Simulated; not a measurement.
# ReO6Ba2Ca, PBE: a self-consistent calculation at fixed positions

Program: an electronic-structure code (development build), plane waves with its own PAW datasets. The cell is disordered. It was generated, and needn't be a real material.

## Input

Lengths are in Å, energies in eV and positions fractional. Keys for the starting density, mixing and convergence are left out.

```yaml
crystal:
  lattice:
    - [5.47551, -0.812643, 0.404517]
    - [-0.019715, 5.076697, 0.056706]
    - [-1.568184, -0.000442, 5.675196]
  atoms:
    - { symbol: Re, position: [0.911759, 0.864765, 0.24463] }
    - { symbol: O, position: [0.794637, 0.761233, 0.636467] }
    - { symbol: O, position: [0.287064, 0.632251, 0.236041] }
    - { symbol: O, position: [0.372765, 0.473, 0.970156] }
    - { symbol: O, position: [0.91769, 0.090259, 0.662299] }
    - { symbol: O, position: [0.170702, 0.323891, 0.651309] }
    - { symbol: O, position: [0.261181, 0.959588, 0.073733] }
    - { symbol: Ba, position: [0.340368, 0.835201, 0.667412] }
    - { symbol: Ba, position: [0.624072, 0.316564, 0.343675] }
    - { symbol: Ca, position: [0.936105, 0.451792, 0.920831] }
kpoints:
  mp_grid: { grid: [4, 4, 3], shift: [0.5, 0.5, 0.0] }
magnetization:
  spin_polarized: false
scf:
  occupations: { method: fermi_dirac }
  lower_state_search: "off"
hamiltonian:
  pseudopotentials: { kind: paw }
  xc: pbe
basis:
  ecutwfc: 420
```

## Result

- Free energy: -27976.5980 eV per cell, -2797.6598 eV per atom (its zero depends on the PAW datasets)
- Energy extrapolated to zero smearing: -27976.3933 eV per cell
- Valence electrons: 81
- k-points at the start of the run: 24
- Spin: not polarised

Electrons near each atom are the smooth valence density's integral over a sphere (radii in Å: Re 1.40, O 0.95, Ba 1.40, Ca 1.40). The spheres may overlap, only waves up to 11 Å⁻¹ are summed, and the values aren't ionic charges.

| Atom | Electrons |
|---|---|
| Re 1 | 13.23 |
| O 2 | 5.53 |
| O 3 | 5.40 |
| O 4 | 5.43 |
| O 5 | 5.49 |
| O 6 | 5.47 |
| O 7 | 5.40 |
| Ba 8 | 7.48 |
| Ba 9 | 7.50 |
| Ca 10 | 8.61 |

Long-wave Fourier components of the smooth valence density, as the integral over the cell of the density times exp(-iG·r), in electrons:

| h k l | d, Å | Re | Im |
|---|---|---|---|
| 0 0 1 | 5.777 | 1.27 | -1.85 |
| 1 0 0 | 5.385 | 12.6 | -3.15 |
| 0 1 0 | 5.019 | -0.25 | 8.41 |
| 1 0 -1 | 4.383 | -2.05 | -10.0 |
| 1 -1 0 | 3.982 | 6.00 | 1.56 |
| 0 1 -1 | 3.822 | -14.9 | 3.76 |
| 0 1 1 | 3.756 | 0.08 | -3.28 |
| 1 0 1 | 3.607 | 2.09 | -5.14 |
| 1 -1 -1 | 3.495 | 5.09 | -0.39 |
| 1 1 0 | 3.424 | 5.70 | 5.52 |
| 1 1 -1 | 3.137 | -13.0 | 8.85 |
| 1 -1 1 | 3.097 | -15.0 | -5.10 |
| 0 0 2 | 2.888 | -9.19 | -10.4 |
| 1 1 1 | 2.786 | 11.4 | -13.5 |

This state isn't known to be the ground state.
